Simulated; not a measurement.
# Se6Ga4, a composed functional: a self-consistent calculation at fixed positions

Program: an electronic-structure code (development build), plane waves with its own PAW datasets. The cell is strained, with displaced atoms. It was generated, and needn't be a real material.

## Input

Lengths are in Å, energies in eV and positions fractional. Keys for the starting density, mixing and convergence are left out.

```yaml
crystal:
  lattice:
    - [-6.736842, 0.02271, 0.00943]
    - [2.116792, -6.317176, 0.043371]
    - [3.360173, -0.053966, 5.831997]
  atoms:
    - { symbol: Se, position: [0.935342, 0.894547, 0.546387] }
    - { symbol: Se, position: [0.373641, 0.400906, 0.447176] }
    - { symbol: Se, position: [0.564684, 0.873013, 0.864914] }
    - { symbol: Se, position: [0.7455, 0.387718, 0.148087] }
    - { symbol: Ga, position: [0.271795, 0.009749, 0.523034] }
    - { symbol: Ga, position: [0.760759, 0.447711, 0.496853] }
    - { symbol: Ga, position: [0.56823, 0.018855, 0.143508] }
    - { symbol: Ga, position: [0.374928, 0.4835, 0.844401] }
    - { symbol: Se, position: [0.178313, 0.883891, 0.127818] }
    - { symbol: Se, position: [0.087174, 0.383084, 0.883404] }
kpoints:
  mp_grid: { grid: [2, 2, 2], shift: [0, 0, 0] }
magnetization:
  spin_polarized: false
scf:
  occupations: { method: fermi_dirac }
hamiltonian:
  pseudopotentials: { kind: paw }
  xc:
    exchange: pbe
    correlation: pbe
    exx: { coeff: 0.48, omega: 0.325 }
basis:
  ecutwfc: 420
```

## Result

The hybrid ran on the mesh above. Its free energy and density were then corrected to a 3×3×3 mesh, by adding the change that a PBE run showed between the two meshes.

- Free energy: -47971.1633 eV per cell, -4797.1163 eV per atom (its zero depends on the PAW datasets)
- Valence electrons: 148
- k-points at the start of the run: 8
- Spin: not polarised

Electrons near each atom are the smooth valence density's integral over a sphere (radii in Å: Se 1.40, Ga 1.40). The spheres may overlap, only waves up to 11 Å⁻¹ are summed, and the values aren't ionic charges.

| Atom | Electrons |
|---|---|
| Se 1 | 15.06 |
| Se 2 | 15.00 |
| Se 3 | 15.23 |
| Se 4 | 15.13 |
| Ga 5 | 12.14 |
| Ga 6 | 11.90 |
| Ga 7 | 12.13 |
| Ga 8 | 12.45 |
| Se 9 | 14.97 |
| Se 10 | 15.39 |

Long-wave Fourier components of the smooth valence density, as the integral over the cell of the density times exp(-iG·r), in electrons:

| h k l | d, Å | Re | Im |
|---|---|---|---|
| 0 1 0 | 6.309 | -0.38 | -5.47 |
| 0 0 1 | 5.836 | 2.15 | -0.10 |
| 1 0 0 | 5.616 | -11.0 | -8.34 |
| 1 0 -1 | 5.581 | -18.7 | -2.33 |
| 1 -1 -1 | 4.946 | 0.42 | 12.7 |
| 1 -1 0 | 4.922 | -1.39 | -9.86 |
| 0 1 1 | 4.316 | -6.47 | -4.72 |
| 0 1 -1 | 4.253 | 6.41 | 10.2 |
| 1 1 0 | 3.717 | 2.38 | -4.31 |
| 1 1 -1 | 3.687 | -7.57 | 10.3 |
| 1 0 1 | 3.333 | 1.16 | 2.17 |
| 1 0 -2 | 3.311 | -8.09 | 8.83 |
| 2 -1 -1 | 3.306 | 6.32 | -4.60 |
| 2 0 -1 | 3.190 | 18.0 | -61.0 |

This state isn't known to be the ground state.
